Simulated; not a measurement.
# ScRh, PBE: a self-consistent calculation at fixed positions

Program: an electronic-structure code (development build), plane waves with its own PAW datasets. The cell matches entry 2310892 of the Crystallography Open Database, at 1.010 times its volume per atom.

## Input

Lengths are in Å, energies in eV and positions fractional. Keys for the starting density, mixing and convergence are left out.

```yaml
crystal:
  lattice:
    - [3.214638, 0.0, 0.0]
    - [0.0, 3.214638, 0.0]
    - [0.0, 0.0, 3.214638]
  atoms:
    - { symbol: Sc, position: [0.5, 0.5, 0.5] }
    - { symbol: Rh, position: [0.0, 0.0, 0.0] }
kpoints:
  mp_grid: { grid: [6, 6, 6], shift: [0.5, 0.5, 0.5] }
magnetization:
  spin_polarized: false
scf:
  occupations: { method: fermi_dirac }
  lower_state_search: "off"
hamiltonian:
  pseudopotentials: { kind: paw }
  xc: pbe
basis:
  ecutwfc: 420
```

## Result

- Free energy: -8540.7840 eV per cell, -4270.3920 eV per atom (its zero depends on the PAW datasets)
- Energy extrapolated to zero smearing: -8540.7791 eV per cell
- Valence electrons: 28
- k-points at the start of the run: 10
- Spin: not polarised

Electrons near each atom are the smooth valence density's integral over a sphere (radii in Å: Sc 1.40, Rh 1.40). The spheres may overlap, only waves up to 11 Å⁻¹ are summed, and the values aren't ionic charges.

| Atom | Electrons |
|---|---|
| Sc 1 | 9.75 |
| Rh 2 | 16.30 |

Long-wave Fourier components of the smooth valence density, as its integral over the cell times exp(-iG·r), in electrons:

| h k l | d, Å | Re | Im |
|---|---|---|---|
| 0 0 1 | 3.215 | 4.65 | 0.00 |
| 0 1 0 | 3.215 | 4.65 | 0.00 |
| 1 0 0 | 3.215 | 4.65 | 0.00 |
| 0 1 1 | 2.273 | 12.7 | 0.00 |
| 0 1 -1 | 2.273 | 12.7 | 0.00 |
| 1 0 1 | 2.273 | 12.7 | 0.00 |
| 1 0 -1 | 2.273 | 12.7 | 0.00 |
| 1 1 0 | 2.273 | 12.7 | 0.00 |
| 1 -1 0 | 2.273 | 12.7 | 0.00 |
| 1 1 1 | 1.856 | 2.18 | 0.00 |
| 1 1 -1 | 1.856 | 2.18 | 0.00 |
| 1 -1 1 | 1.856 | 2.18 | 0.00 |
| 1 -1 -1 | 1.856 | 2.18 | 0.00 |
| 0 0 2 | 1.607 | 7.19 | 0.00 |

This state isn't known to be the ground state.
